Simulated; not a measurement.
# SrGe2Au2, PBE: a self-consistent calculation at fixed positions

Program: an electronic-structure code (development build), plane waves with its own PAW datasets. The cell matches entry 7209408 of the Crystallography Open Database, at 0.998 times its volume per atom.

## Input

Lengths are in Å, energies in eV and positions fractional. Keys for the starting density, mixing and convergence are left out.

```yaml
crystal:
  lattice:
    - [0.0, 4.506355, 0.0]
    - [4.506355, 0.0, 0.0]
    - [2.253177, 2.253177, -5.170817]
  atoms:
    - { symbol: Sr, position: [0.0, 0.0, 0.0] }
    - { symbol: Ge, position: [0.381, 0.381, 0.238] }
    - { symbol: Ge, position: [0.619, 0.619, 0.762] }
    - { symbol: Au, position: [0.75, 0.25, 0.5] }
    - { symbol: Au, position: [0.25, 0.75, 0.5] }
kpoints:
  mp_grid: { grid: [4, 4, 4], shift: [0.0, 0.0, 0.5] }
magnetization:
  spin_polarized: false
scf:
  occupations: { method: fermi_dirac }
  lower_state_search: "off"
hamiltonian:
  pseudopotentials: { kind: paw }
  xc: pbe
basis:
  ecutwfc: 420
```

## Result

- Free energy: -38435.2084 eV per cell, -7687.0417 eV per atom (its zero depends on the PAW datasets)
- Energy extrapolated to zero smearing: -38435.1737 eV per cell
- Valence electrons: 76
- k-points at the start of the run: 11
- Spin: not polarised

Electrons near each atom are the smooth valence density's integral over a sphere (radii in Å: Sr 1.40, Ge 1.40, Au 1.40). The spheres may overlap, only waves up to 11 Å⁻¹ are summed, and the values aren't ionic charges.

| Atom | Electrons |
|---|---|
| Sr 1 | 8.02 |
| Ge 2 | 13.10 |
| Ge 3 | 13.10 |
| Au 4 | 17.95 |
| Au 5 | 17.95 |

Long-wave Fourier components of the smooth valence density, as its integral over the cell times exp(-iG·r), in electrons:

| h k l | d, Å | Re | Im |
|---|---|---|---|
| 0 0 1 | 5.171 | -22.8 | 0.00 |
| 0 1 0 | 4.131 | -10.2 | 0.00 |
| 0 1 1 | 4.131 | -10.2 | 0.00 |
| 1 0 0 | 4.131 | -10.2 | 0.00 |
| 1 0 1 | 4.131 | -10.2 | 0.00 |
| 1 -1 0 | 3.187 | 0.23 | 0.00 |
| 1 1 1 | 3.187 | 0.23 | 0.00 |
| 0 1 2 | 2.738 | 15.4 | 0.00 |
| 0 1 -1 | 2.738 | 15.4 | 0.00 |
| 1 0 2 | 2.738 | 15.4 | 0.00 |
| 1 0 -1 | 2.738 | 15.4 | 0.00 |
| 1 1 0 | 2.713 | 26.7 | 0.00 |
| 1 -1 1 | 2.713 | 26.7 | 0.00 |
| 1 -1 -1 | 2.713 | 26.7 | 0.00 |

This state isn't known to be the ground state.
